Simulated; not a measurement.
# MgZnAg2Au2K2Te2, a composed functional: a self-consistent calculation at fixed positions

Program: an electronic-structure code (development build), plane waves with its own PAW datasets. The cell is a stack of two films. It was generated, and needn't be a real material.

## Input

Lengths are in Å, energies in eV and positions fractional. Keys for the starting density, mixing and convergence are left out.

```yaml
crystal:
  lattice:
    - [4.453986, 0.23839, 0.006371]
    - [2.02054, -3.952328, 0.008944]
    - [0.019607, -0.020466, 13.92623]
  atoms:
    - { symbol: Mg, position: [0.815933, 0.838848, 0.024463] }
    - { symbol: Zn, position: [0.527658, 0.48647, 0.157384] }
    - { symbol: Ag, position: [0.218839, 0.102034, 0.085448] }
    - { symbol: Ag, position: [0.83231, 0.778989, 0.225016] }
    - { symbol: Au, position: [0.613467, 0.20159, 0.719781] }
    - { symbol: Au, position: [0.953285, 0.543086, 0.393985] }
    - { symbol: K, position: [0.314904, 0.805227, 0.566815] }
    - { symbol: K, position: [0.308738, 0.836444, 0.909995] }
    - { symbol: Te, position: [0.609284, 0.252109, 0.375353] }
    - { symbol: Te, position: [0.947434, 0.577676, 0.732334] }
kpoints:
  mp_grid: { grid: [5, 5, 2], shift: [0.0, 0.0, 0.5] }
magnetization:
  spin_polarized: false
scf:
  occupations: { method: methfessel_paxton, width: 0.0944 }
  lower_state_search: "off"
hamiltonian:
  pseudopotentials: { kind: paw }
  xc: { exchange: r2scan, correlation: pbe }
basis:
  ecutwfc: 500
```

## Result

- Free energy: -63855.0189 eV per cell, -6385.5019 eV per atom (its zero depends on the PAW datasets)
- Energy extrapolated to zero smearing: -63855.0189 eV per cell
- Valence electrons: 148
- k-points at the start of the run: 25
- Spin: not polarised

Electrons near each atom are the smooth valence density's integral over a sphere (radii in Å: Mg 1.40, Zn 1.40, Ag 1.40, Au 1.40, K 1.40, Te 1.40). The spheres may overlap, only waves up to 11 Å⁻¹ are summed, and the values aren't ionic charges.

| Atom | Electrons |
|---|---|
| Mg 1 | 9.01 |
| Zn 2 | 11.17 |
| Ag 3 | 18.16 |
| Ag 4 | 18.16 |
| Au 5 | 17.96 |
| Au 6 | 18.10 |
| K 7 | 7.87 |
| K 8 | 7.99 |
| Te 9 | 14.31 |
| Te 10 | 14.28 |

Long-wave Fourier components of the smooth valence density, as its integral over the cell times exp(-iG·r), in electrons:

| h k l | d, Å | Re | Im |
|---|---|---|---|
| 0 0 1 | 13.926 | 3.60 | -19.8 |
| 0 0 2 | 6.963 | -21.3 | -11.0 |
| 0 0 3 | 4.642 | 14.3 | -41.9 |
| 1 0 0 | 4.074 | 4.22 | 20.5 |
| 0 1 0 | 4.055 | -5.38 | 6.81 |
| 1 0 1 | 3.912 | 6.30 | -18.0 |
| 1 0 -1 | 3.909 | -9.54 | -7.25 |
| 0 1 1 | 3.896 | 28.6 | 10.7 |
| 0 1 -1 | 3.890 | 14.1 | 3.21 |
| 1 1 0 | 3.732 | -16.5 | 15.5 |
| 1 1 1 | 3.608 | -2.60 | -3.67 |
| 1 1 -1 | 3.601 | 0.24 | -20.7 |
| 1 0 2 | 3.518 | -9.10 | -20.1 |
| 1 0 -2 | 3.515 | 11.5 | -36.7 |

This state isn't known to be the ground state.
